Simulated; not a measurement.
# Ti2S2, PBE +U: a self-consistent calculation at fixed positions

Program: an electronic-structure code (development build), plane waves with its own PAW datasets. The cell is a known structure type with other elements put in, at an estimated volume. It was generated, and needn't be a real material.

## Input

Lengths are in Å, energies in eV and positions fractional. Keys for the starting density, mixing and convergence are left out.

```yaml
crystal:
  lattice:
    - [5.21673816, 2.60836908, 2.60836908]
    - [2.60836908, 5.21673816, 2.60836908]
    - [2.60836908, 2.60836908, 5.21673816]
  atoms:
    - { symbol: Ti, position: [0.0, 0.0, 0.0], spin: 2.0 }
    - { symbol: Ti, position: [0.5, 0.5, 0.5], spin: 2.0 }
    - { symbol: S, position: [0.25, 0.25, 0.25] }
    - { symbol: S, position: [0.75, 0.75, 0.75] }
kpoints:
  mp_grid: { grid: [6, 6, 6], shift: [0.0, 0.0, 0.0] }
magnetization:
  spin_polarized: true
scf:
  occupations: { method: gaussian, width: 0.0284 }
hamiltonian:
  pseudopotentials: { kind: paw }
  xc: pbe
  hubbard:
    projectors: all-electron-ortho-atomic
    sites: [{ species: Ti, l: d, u_eff: 5.33 }]
basis:
  ecutwfc: 420
```

## Result

- Free energy: -6802.6289 eV per cell, -1700.6572 eV per atom (its zero depends on the PAW datasets)
- Energy extrapolated to zero smearing: -6802.6289 eV per cell
- Valence electrons: 36
- k-points at the start of the run: 112 (the crystal's symmetry wasn't imposed)
- Spin: collinear
- Total spin moment of the cell: about 0.0 μB

Electrons near each atom are the smooth valence density's integral over a sphere (radii in Å: Ti 1.40, S 1.32). The spheres may overlap, only waves up to 11 Å⁻¹ are summed, and the values aren't ionic charges. The spin moments are the program's own, from other spheres that don't overlap.

| Atom | Electrons | Spin moment, μB |
|---|---|---|
| Ti 1 | 10.73 | 1.57 |
| Ti 2 | 10.73 | -1.57 |
| S 3 | 5.59 | 0.00 |
| S 4 | 5.59 | 0.00 |

Long-wave Fourier components of the smooth valence density, as the integral over the cell of the density times exp(-iG·r), in electrons:

| h k l | d, Å | Re | Im |
|---|---|---|---|
| 2 2 2 | 3.012 | 9.18 | 0.00 |
| 0 1 1 | 3.012 | 9.18 | 0.00 |
| 1 0 1 | 3.012 | 9.18 | 0.00 |
| 1 1 0 | 3.012 | 9.31 | 0.00 |
| 1 1 2 | 2.608 | 17.0 | 0.00 |
| 1 2 1 | 2.608 | 17.1 | 0.00 |
| 2 1 1 | 2.608 | 17.1 | 0.00 |
| 2 3 3 | 1.844 | 9.62 | 0.00 |
| 3 2 3 | 1.844 | 9.62 | 0.00 |
| 3 3 2 | 1.844 | 10.0 | 0.00 |
| 0 1 -1 | 1.844 | 10.1 | 0.00 |
| 1 0 -1 | 1.844 | 10.1 | 0.00 |
| 1 -1 0 | 1.844 | 9.63 | 0.00 |
| 3 3 4 | 1.573 | 6.39 | 0.00 |

This state isn't known to be the ground state.
